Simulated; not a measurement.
# Y, r2SCAN: a self-consistent calculation at fixed positions

Program: an electronic-structure code (development build), plane waves with its own PAW datasets. The system is an isolated atom, molecule or cluster in a periodic box.

## Input

Lengths are in Å, energies in eV and positions fractional. Keys for the starting density, mixing and convergence are left out.

```yaml
crystal:
  lattice:
    - [8.965506, 0.0, 0.0]
    - [0.0, 8.498287, 0.0]
    - [0.0, 0.0, 8.510347]
  atoms:
    - { symbol: "Y", position: [0.5, 0.5, 0.5], spin: 1.0 }
kpoints:
  mp_grid: { grid: [1, 1, 1], shift: [0.0, 0.0, 0.0] }
magnetization:
  spin_polarized: true
scf:
  occupations: { method: fermi_dirac, width: 0.0159 }
hamiltonian:
  pseudopotentials: { kind: paw }
  xc: r2scan
basis:
  ecutwfc: 500
```

## Result

- Free energy: -3855.7790 eV per cell, -3855.7790 eV per atom (its zero depends on the PAW datasets)
- Energy extrapolated to zero smearing: -3855.7790 eV per cell
- Valence electrons: 11
- k-points at the start of the run: 1
- Spin: collinear
- Total spin moment of the cell: about 1.0 μB

Electrons near each atom are the smooth valence density's integral over a sphere (radii in Å: Y 1.40). The spheres may overlap, only waves up to 11 Å⁻¹ are summed, and the values aren't ionic charges. The spin moments are the program's own, from other spheres that don't overlap.

| Atom | Electrons | Spin moment, μB |
|---|---|---|
| Y 1 | 8.73 | 0.99 |

Long-wave Fourier components of the smooth valence density, as its integral over the cell times exp(-iG·r), in electrons:

| h k l | d, Å | Re | Im |
|---|---|---|---|
| 1 0 0 | 8.966 | -9.75 | 0.00 |
| 0 0 1 | 8.510 | -9.60 | 0.00 |
| 0 1 0 | 8.498 | -9.60 | 0.00 |
| 1 0 1 | 6.172 | 8.66 | 0.00 |
| 1 0 -1 | 6.172 | 8.66 | 0.00 |
| 1 1 0 | 6.168 | 8.66 | 0.00 |
| 1 -1 0 | 6.168 | 8.66 | 0.00 |
| 0 1 1 | 6.013 | 8.52 | 0.00 |
| 0 1 -1 | 6.013 | 8.52 | 0.00 |
| 1 1 1 | 4.994 | -7.79 | 0.00 |
| 1 1 -1 | 4.994 | -7.79 | 0.00 |
| 1 -1 1 | 4.994 | -7.79 | 0.00 |
| 1 -1 -1 | 4.994 | -7.79 | 0.00 |
| 2 0 0 | 4.483 | 7.47 | 0.00 |

A later search on this cell and these settings reached a state 1.0 meV per atom lower, so the state above isn't the ground state.
